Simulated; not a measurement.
# Rh6Zr2, a composed functional +U: a self-consistent calculation at fixed positions

Program: an electronic-structure code (development build), plane waves with its own PAW datasets. The cell is a known structure type with other elements put in, at an estimated volume. It was generated, and needn't be a real material.

## Input

Lengths are in Å, energies in eV and positions fractional. Keys for the starting density, mixing and convergence are left out.

```yaml
crystal:
  lattice:
    - [0.0, 4.0015064, 0.0]
    - [4.0015064, 0.0, 0.0]
    - [2.0007532, 2.0007532, -8.63122746]
  atoms:
    - { symbol: Rh, position: [0.5, 0.0, 0.0] }
    - { symbol: Rh, position: [0.0, 0.5, 0.0] }
    - { symbol: Rh, position: [0.75, 0.25, 0.5] }
    - { symbol: Rh, position: [0.25, 0.75, 0.5] }
    - { symbol: Rh, position: [0.3751, 0.3751, 0.2498] }
    - { symbol: Rh, position: [0.6249, 0.6249, 0.7502] }
    - { symbol: Zr, position: [0.1191, 0.1191, 0.7618] }
    - { symbol: Zr, position: [0.8809, 0.8809, 0.2382] }
kpoints:
  mp_grid: { grid: [5, 5, 2], shift: [0.0, 0.0, 0.5] }
magnetization:
  spin_polarized: false
scf:
  occupations: { method: fermi_dirac }
  lower_state_search: "off"
hamiltonian:
  pseudopotentials: { kind: paw }
  xc:
    exchange: { pbe: { weight: 1.0, kappa: 0.529, mu: 0.1988 } }
    correlation: { pbe: { weight: 1.0, beta: 0.0619 } }
  hubbard:
    projectors: all-electron-ortho-atomic
    sites: [{ species: Rh, l: d, u_eff: 0.88 }]
basis:
  ecutwfc: 420
```

## Result

- Free energy: -46634.2676 eV per cell, -5829.2834 eV per atom (its zero depends on the PAW datasets)
- Energy extrapolated to zero smearing: -46634.1010 eV per cell
- Valence electrons: 126
- k-points at the start of the run: 15
- Spin: not polarised

Electrons near each atom are the smooth valence density's integral over a sphere (radii in Å: Rh 1.40, Zr 1.40). The spheres may overlap, only waves up to 11 Å⁻¹ are summed, and the values aren't ionic charges.

| Atom | Electrons |
|---|---|
| Rh 1 | 16.21 |
| Rh 2 | 16.21 |
| Rh 3 | 16.10 |
| Rh 4 | 16.10 |
| Rh 5 | 16.18 |
| Rh 6 | 16.18 |
| Zr 7 | 9.97 |
| Zr 8 | 9.97 |

Eigenvalues of the Hubbard occupation matrices (for one spin):

- Rh 1 4d: 0.77 0.77 0.82 0.89 0.90
- Rh 2 4d: 0.77 0.77 0.82 0.89 0.90
- Rh 3 4d: 0.76 0.83 0.84 0.84 0.87
- Rh 4 4d: 0.76 0.83 0.84 0.84 0.87
- Rh 5 4d: 0.78 0.78 0.82 0.88 0.89
- Rh 6 4d: 0.78 0.78 0.82 0.88 0.89

Long-wave Fourier components of the smooth valence density, as its integral over the cell times exp(-iG·r), in electrons:

| h k l | d, Å | Re | Im |
|---|---|---|---|
| 0 0 1 | 8.631 | 1.65 | 0.00 |
| 0 0 2 | 4.316 | 10.8 | 0.00 |
| 0 1 0 | 3.898 | -7.01 | 0.00 |
| 0 1 1 | 3.898 | -7.01 | 0.00 |
| 1 0 0 | 3.898 | -7.01 | 0.00 |
| 1 0 1 | 3.898 | -7.01 | 0.00 |
| 0 1 2 | 3.285 | 8.14 | 0.00 |
| 0 1 -1 | 3.285 | 8.14 | 0.00 |
| 1 0 2 | 3.285 | 8.14 | 0.00 |
| 1 0 -1 | 3.285 | 8.14 | 0.00 |
| 0 0 3 | 2.877 | -2.63 | 0.00 |
| 1 1 1 | 2.829 | -9.41 | 0.00 |
| 1 -1 0 | 2.829 | -9.40 | 0.00 |
| 1 1 0 | 2.689 | 0.79 | 0.00 |

This state isn't known to be the ground state.
